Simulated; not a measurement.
# O6NiSr2Mo, a composed functional: a self-consistent calculation at fixed positions

Program: an electronic-structure code (development build), plane waves with its own PAW datasets. The cell is a slab in vacuum. It was generated, and needn't be a real material.

## Input

Lengths are in Å, energies in eV and positions fractional. Keys for the starting density, mixing and convergence are left out.

```yaml
crystal:
  lattice:
    - [5.57296, 0.0, 0.0]
    - [0.268712, 5.270702, 0.0]
    - [0.0, 0.0, 13.541207]
  atoms:
    - { symbol: O, position: [0.408237, 0.11464, 0.079209] }
    - { symbol: O, position: [0.132354, 0.882009, 0.21835] }
    - { symbol: O, position: [0.876008, 0.591114, 0.074208] }
    - { symbol: O, position: [0.570672, 0.3897, 0.203578] }
    - { symbol: O, position: [0.365458, 0.610265, 0.065997] }
    - { symbol: O, position: [0.819319, 0.087792, 0.05774] }
    - { symbol: Ni, position: [0.648137, 0.360915, 0.056688] }
    - { symbol: Sr, position: [0.621131, 0.859362, 0.206568] }
    - { symbol: Sr, position: [0.104131, 0.409387, 0.21647] }
    - { symbol: Mo, position: [0.142872, 0.860985, 0.063682] }
kpoints:
  mp_grid: { grid: [3, 4, 1], shift: [0.0, 0.0, 0.0] }
magnetization:
  spin_polarized: false
scf:
  occupations: { method: gaussian, width: 0.0583 }
  lower_state_search: "off"
hamiltonian:
  pseudopotentials: { kind: paw }
  xc: { exchange: rpw86, correlation: pbe }
basis:
  ecutwfc: 420
```

## Result

- Free energy: -21467.5192 eV per cell, -2146.7519 eV per atom (its zero depends on the PAW datasets)
- Energy extrapolated to zero smearing: -21467.5100 eV per cell
- Valence electrons: 88
- k-points at the start of the run: 7
- Spin: not polarised

Electrons near each atom are the smooth valence density's integral over a sphere (radii in Å: O 0.95, Ni 1.38, Sr 1.40, Mo 1.40). The spheres may overlap, only waves up to 11 Å⁻¹ are summed, and the values aren't ionic charges.

| Atom | Electrons |
|---|---|
| O 1 | 5.61 |
| O 2 | 5.59 |
| O 3 | 5.67 |
| O 4 | 5.55 |
| O 5 | 5.75 |
| O 6 | 5.70 |
| Ni 7 | 18.73 |
| Sr 8 | 8.08 |
| Sr 9 | 8.06 |
| Mo 10 | 13.02 |

Long-wave Fourier components of the smooth valence density, as its integral over the cell times exp(-iG·r), in electrons:

| h k l | d, Å | Re | Im |
|---|---|---|---|
| 0 0 1 | 13.541 | 58.1 | -51.4 |
| 0 0 2 | 6.771 | 11.0 | -50.3 |
| 1 0 0 | 5.566 | -5.65 | 5.01 |
| 0 1 0 | 5.271 | -5.03 | -2.11 |
| 1 0 1 | 5.148 | -5.02 | 8.74 |
| 1 0 -1 | 5.148 | -5.63 | 3.92 |
| 0 1 1 | 4.912 | -2.92 | -0.93 |
| 0 1 -1 | 4.912 | -4.44 | -6.13 |
| 0 0 3 | 4.514 | 0.48 | -25.3 |
| 1 0 2 | 4.300 | 0.32 | 11.8 |
| 1 0 -2 | 4.300 | -7.04 | 2.22 |
| 0 1 2 | 4.159 | -3.07 | -2.25 |
| 0 1 -2 | 4.159 | -0.16 | -8.06 |
| 1 1 0 | 3.928 | 21.6 | 2.79 |

This state isn't known to be the ground state.
